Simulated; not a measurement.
# Tm2Te2Se6Zn2, r2SCAN: a self-consistent calculation at fixed positions

Program: an electronic-structure code (development build), plane waves with its own PAW datasets. The cell is a known structure type with other elements put in, then strained and with its atoms displaced. It was generated, and needn't be a real material.

## Input

Lengths are in Å, energies in eV and positions fractional. Keys for the starting density, mixing and convergence are left out.

```yaml
crystal:
  lattice:
    - [4.120785, 0.004964, -0.004877]
    - [2.050822, -7.924091, 0.019435]
    - [0.012856, 0.029906, -10.916571]
  atoms:
    - { symbol: Tm, position: [0.983909, 0.006365, 0.006187] }
    - { symbol: Tm, position: [0.989468, 0.001075, 0.502652] }
    - { symbol: Te, position: [0.738223, 0.516096, 0.750547] }
    - { symbol: Te, position: [0.265231, 0.474112, 0.254658] }
    - { symbol: Se, position: [0.377457, 0.232268, 0.94688] }
    - { symbol: Se, position: [0.617811, 0.769513, 0.441673] }
    - { symbol: Se, position: [0.60124, 0.762532, 0.052373] }
    - { symbol: Se, position: [0.385511, 0.235773, 0.556097] }
    - { symbol: Se, position: [0.047902, 0.889792, 0.750744] }
    - { symbol: Se, position: [0.94493, 0.108093, 0.244923] }
    - { symbol: Zn, position: [0.469393, 0.074901, 0.754139] }
    - { symbol: Zn, position: [0.527414, 0.918862, 0.244921] }
kpoints:
  mp_grid: { grid: [5, 3, 2], shift: [0.0, 0.0, 0.5] }
magnetization:
  spin_polarized: false
scf:
  occupations: { method: gaussian, width: 0.0813 }
  lower_state_search: standard
hamiltonian:
  pseudopotentials: { kind: paw }
  xc: r2scan
basis:
  ecutwfc: 500
```

## Result

- Free energy: -79360.8173 eV per cell, -6613.4014 eV per atom (its zero depends on the PAW datasets)
- Energy extrapolated to zero smearing: -79360.7655 eV per cell
- Valence electrons: 198
- k-points at the start of the run: 15
- Spin: not polarised

Electrons near each atom are the smooth valence density's integral over a sphere (radii in Å: Tm 1.40, Te 1.40, Se 1.40, Zn 1.40). The spheres may overlap, only waves up to 11 Å⁻¹ are summed, and the values aren't ionic charges.

| Atom | Electrons |
|---|---|
| Tm 1 | 20.83 |
| Tm 2 | 20.80 |
| Te 3 | 13.72 |
| Te 4 | 13.72 |
| Se 5 | 14.99 |
| Se 6 | 14.98 |
| Se 7 | 14.96 |
| Se 8 | 14.97 |
| Se 9 | 15.05 |
| Se 10 | 15.07 |
| Zn 11 | 11.28 |
| Zn 12 | 11.30 |

Long-wave Fourier components of the smooth valence density, as its integral over the cell times exp(-iG·r), in electrons:

| h k l | d, Å | Re | Im |
|---|---|---|---|
| 0 0 1 | 10.916 | 1.13 | -0.61 |
| 0 1 0 | 7.926 | 62.8 | -1.34 |
| 0 1 -1 | 6.431 | -6.71 | -0.13 |
| 0 1 1 | 6.397 | 8.77 | -1.16 |
| 0 0 2 | 5.458 | 7.76 | -1.85 |
| 0 1 -2 | 4.507 | 28.8 | 2.15 |
| 0 1 2 | 4.484 | 26.5 | -3.75 |
| 1 0 0 | 3.991 | 0.95 | 2.29 |
| 1 1 0 | 3.986 | 3.43 | 1.31 |
| 0 2 0 | 3.963 | 24.0 | 0.17 |
| 1 0 1 | 3.752 | -0.27 | 0.18 |
| 1 1 1 | 3.745 | -3.47 | -2.97 |
| 1 0 -1 | 3.744 | -1.08 | -0.68 |
| 1 1 -1 | 3.743 | 4.29 | -1.78 |

This state isn't known to be the ground state.
